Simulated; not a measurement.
# Pb4P6Br2, r2SCAN: a self-consistent calculation at fixed positions

Program: an electronic-structure code (development build), plane waves with its own PAW datasets. The cell is a known structure type with other elements put in, then strained and with its atoms displaced. It was generated, and needn't be a real material.

## Input

Lengths are in Å, energies in eV and positions fractional. Keys for the starting density, mixing and convergence are left out.

```yaml
crystal:
  lattice:
    - [4.210847, 4.816546, 0.029924]
    - [4.181131, -4.790302, -0.06768]
    - [1.336335, -0.073374, -7.637407]
  atoms:
    - { symbol: Pb, position: [0.148024, 0.861241, 0.99367] }
    - { symbol: Pb, position: [0.859357, 0.13768, 0.504702] }
    - { symbol: Pb, position: [0.646651, 0.355997, 0.936343] }
    - { symbol: Pb, position: [0.350662, 0.649075, 0.438457] }
    - { symbol: P, position: [0.177989, 0.113479, 0.678572] }
    - { symbol: P, position: [0.102969, 0.193813, 0.178907] }
    - { symbol: P, position: [0.038909, 0.462543, 0.954718] }
    - { symbol: P, position: [0.449297, 0.025371, 0.471609] }
    - { symbol: P, position: [0.438284, 0.34578, 0.243399] }
    - { symbol: P, position: [0.344884, 0.422402, 0.738714] }
    - { symbol: Br, position: [0.623087, 0.884508, 0.943323] }
    - { symbol: Br, position: [0.875102, 0.623972, 0.431602] }
kpoints:
  mp_grid: { grid: [3, 3, 3], shift: [0.5, 0.0, 0.5] }
magnetization:
  spin_polarized: false
scf:
  occupations: { method: cold, width: 0.0721 }
  lower_state_search: "off"
hamiltonian:
  pseudopotentials: { kind: paw }
  xc: r2scan
basis:
  ecutwfc: 500
```

## Result

- Free energy: -57822.4444 eV per cell, -4818.5370 eV per atom (its zero depends on the PAW datasets)
- Energy extrapolated to zero smearing: -57822.4447 eV per cell
- Valence electrons: 100
- k-points at the start of the run: 14
- Spin: not polarised

Electrons near each atom are the smooth valence density's integral over a sphere (radii in Å: Pb 1.40, P 1.39, Br 1.40). The spheres may overlap, only waves up to 11 Å⁻¹ are summed, and the values aren't ionic charges.

| Atom | Electrons |
|---|---|
| Pb 1 | 12.03 |
| Pb 2 | 12.03 |
| Pb 3 | 12.12 |
| Pb 4 | 12.16 |
| P 5 | 4.61 |
| P 6 | 4.44 |
| P 7 | 4.52 |
| P 8 | 4.52 |
| P 9 | 4.43 |
| P 10 | 4.58 |
| Br 11 | 6.07 |
| Br 12 | 6.06 |

Long-wave Fourier components of the smooth valence density, as its integral over the cell times exp(-iG·r), in electrons:

| h k l | d, Å | Re | Im |
|---|---|---|---|
| 0 0 1 | 7.630 | -0.14 | 1.00 |
| 1 0 0 | 6.293 | -0.55 | -5.25 |
| 0 1 0 | 6.233 | -0.16 | -4.76 |
| 0 1 1 | 5.216 | 4.52 | 1.68 |
| 1 0 1 | 5.173 | -4.06 | -0.93 |
| 1 -1 0 | 4.803 | -4.89 | 0.17 |
| 1 0 -1 | 4.589 | 3.41 | 0.70 |
| 0 1 -1 | 4.513 | -4.97 | -1.83 |
| 1 1 0 | 4.130 | 23.5 | -0.66 |
| 1 -1 -1 | 4.102 | -3.20 | -24.3 |
| 1 -1 1 | 4.028 | 2.31 | -24.2 |
| 1 1 1 | 3.935 | -0.28 | 0.24 |
| 0 0 2 | 3.815 | 33.2 | 16.6 |
| 0 1 2 | 3.490 | -1.06 | -1.25 |

This state isn't known to be the ground state.
